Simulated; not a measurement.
# Zn5Y, a composed functional: a self-consistent calculation at fixed positions

Program: an electronic-structure code (development build), plane waves with its own PAW datasets. The cell is strained, with displaced atoms. It was generated, and needn't be a real material.

## Input

Lengths are in Å, energies in eV and positions fractional. Keys for the starting density, mixing and convergence are left out.

```yaml
crystal:
  lattice:
    - [2.673234, 4.55956, -0.023544]
    - [-2.63207, 4.535794, 0.077697]
    - [-0.085562, 0.026423, 4.362206]
  atoms:
    - { symbol: Zn, position: [0.561695, 0.487099, 0.549015] }
    - { symbol: Zn, position: [0.554855, 0.93417, 0.471643] }
    - { symbol: Zn, position: [0.922083, 0.481406, 0.473114] }
    - { symbol: Zn, position: [0.266703, 0.343597, 0.914643] }
    - { symbol: Zn, position: [0.721607, 0.660013, 0.035252] }
    - { symbol: "Y", position: [0.005332, 0.929774, 0.969881] }
kpoints:
  mp_grid: { grid: [4, 4, 4], shift: [0.0, 0.5, 0.0] }
magnetization:
  spin_polarized: false
scf:
  occupations: { method: fermi_dirac }
  lower_state_search: "off"
hamiltonian:
  pseudopotentials: { kind: paw }
  xc: { exchange: { b88: 0.53, rpbe: 0.47 }, correlation: lyp }
basis:
  ecutwfc: 420
```

## Result

- Free energy: -20488.5349 eV per cell, -3414.7558 eV per atom (its zero depends on the PAW datasets)
- Energy extrapolated to zero smearing: -20488.4974 eV per cell
- Valence electrons: 71
- k-points at the start of the run: 32
- Spin: not polarised

Electrons near each atom are the smooth valence density's integral over a sphere (radii in Å: Zn 1.40, Y 1.40). The spheres may overlap, only waves up to 11 Å⁻¹ are summed, and the values aren't ionic charges.

| Atom | Electrons |
|---|---|
| Zn 1 | 11.88 |
| Zn 2 | 11.60 |
| Zn 3 | 12.23 |
| Zn 4 | 11.40 |
| Zn 5 | 11.84 |
| Y 6 | 8.93 |

Long-wave Fourier components of the smooth valence density, as its integral over the cell times exp(-iG·r), in electrons:

| h k l | d, Å | Re | Im |
|---|---|---|---|
| 1 0 0 | 4.599 | -5.19 | 11.7 |
| 0 1 0 | 4.562 | -15.0 | 5.46 |
| 1 1 0 | 4.547 | -17.0 | -6.83 |
| 0 0 1 | 4.359 | -3.65 | 3.89 |
| 0 1 1 | 3.216 | 10.8 | -1.52 |
| 1 0 -1 | 3.208 | 4.82 | -8.08 |
| 1 1 1 | 3.166 | -4.08 | 13.5 |
| 1 1 -1 | 3.128 | 5.24 | 4.99 |
| 1 0 1 | 3.122 | 17.7 | -10.7 |
| 0 1 -1 | 3.091 | -0.47 | 4.55 |
| 1 -1 0 | 2.651 | 12.2 | -2.35 |
| 2 1 0 | 2.642 | 13.9 | -1.73 |
| 1 2 0 | 2.621 | 9.16 | 6.68 |
| 1 -1 -1 | 2.305 | 21.2 | -6.91 |

This state isn't known to be the ground state.
